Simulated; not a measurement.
# Br2N2O2C2PtRb2, PBE: a self-consistent calculation at fixed positions

Program: an electronic-structure code (development build), plane waves with its own PAW datasets. The cell is a stack of two films. It was generated, and needn't be a real material.

## Input

Lengths are in Å, energies in eV and positions fractional. Keys for the starting density, mixing and convergence are left out.

```yaml
crystal:
  lattice:
    - [5.241095, 0.02811, -0.02713]
    - [0.047382, 8.746734, 0.088577]
    - [-0.03192, 0.061828, 6.060701]
  atoms:
    - { symbol: Br, position: [0.066938, 0.881711, 0.094282] }
    - { symbol: Br, position: [0.561369, 0.239356, 0.096075] }
    - { symbol: "N", position: [0.045238, 0.524398, 0.094439] }
    - { symbol: "N", position: [0.557701, 0.607834, 0.087643] }
    - { symbol: O, position: [0.258047, 0.676317, 0.292386] }
    - { symbol: O, position: [0.740618, 0.472362, 0.303442] }
    - { symbol: C, position: [0.883673, 0.384147, 0.680013] }
    - { symbol: C, position: [0.112642, 0.398325, 0.704678] }
    - { symbol: Pt, position: [0.480845, 0.396325, 0.700342] }
    - { symbol: Rb, position: [0.799408, 0.725653, 0.698315] }
    - { symbol: Rb, position: [0.197458, 0.062343, 0.673167] }
kpoints:
  mp_grid: { grid: [4, 2, 3], shift: [0.5, 0.0, 0.0] }
magnetization:
  spin_polarized: false
scf:
  occupations: { method: cold, width: 0.1791 }
  lower_state_search: "off"
hamiltonian:
  pseudopotentials: { kind: paw }
  xc: pbe
basis:
  ecutwfc: 420
```

## Result

- Free energy: -27010.8546 eV per cell, -2455.5322 eV per atom (its zero depends on the PAW datasets)
- Energy extrapolated to zero smearing: -27010.8497 eV per cell
- Valence electrons: 80
- k-points at the start of the run: 12
- Spin: not polarised

Electrons near each atom are the smooth valence density's integral over a sphere (radii in Å: Br 1.40, N 1.02, O 0.95, C 1.06, Pt 1.40, Rb 1.40). The spheres may overlap, only waves up to 11 Å⁻¹ are summed, and the values aren't ionic charges.

| Atom | Electrons |
|---|---|
| Br 1 | 5.99 |
| Br 2 | 5.89 |
| N 3 | 4.03 |
| N 4 | 4.09 |
| O 5 | 5.20 |
| O 6 | 5.18 |
| C 7 | 4.30 |
| C 8 | 4.45 |
| Pt 9 | 16.95 |
| Rb 10 | 7.47 |
| Rb 11 | 7.47 |

Long-wave Fourier components of the smooth valence density, as its integral over the cell times exp(-iG·r), in electrons:

| h k l | d, Å | Re | Im |
|---|---|---|---|
| 0 1 0 | 8.745 | -24.8 | -4.35 |
| 0 0 1 | 6.059 | 0.96 | 12.5 |
| 1 0 0 | 5.241 | -6.06 | -1.62 |
| 0 1 1 | 5.029 | 15.8 | 1.21 |
| 0 1 -1 | 4.934 | -10.5 | 6.50 |
| 1 1 0 | 4.517 | 10.4 | 3.04 |
| 1 -1 0 | 4.474 | 12.3 | -20.7 |
| 0 2 0 | 4.372 | 5.62 | 9.96 |
| 1 0 -1 | 3.985 | 0.09 | 5.57 |
| 1 0 1 | 3.943 | 2.32 | -3.94 |
| 1 -1 -1 | 3.633 | -7.76 | -19.0 |
| 1 1 1 | 3.624 | -1.72 | -2.26 |
| 1 1 -1 | 3.619 | 4.06 | 10.6 |
| 0 2 1 | 3.581 | -15.9 | -3.25 |

This state isn't known to be the ground state.
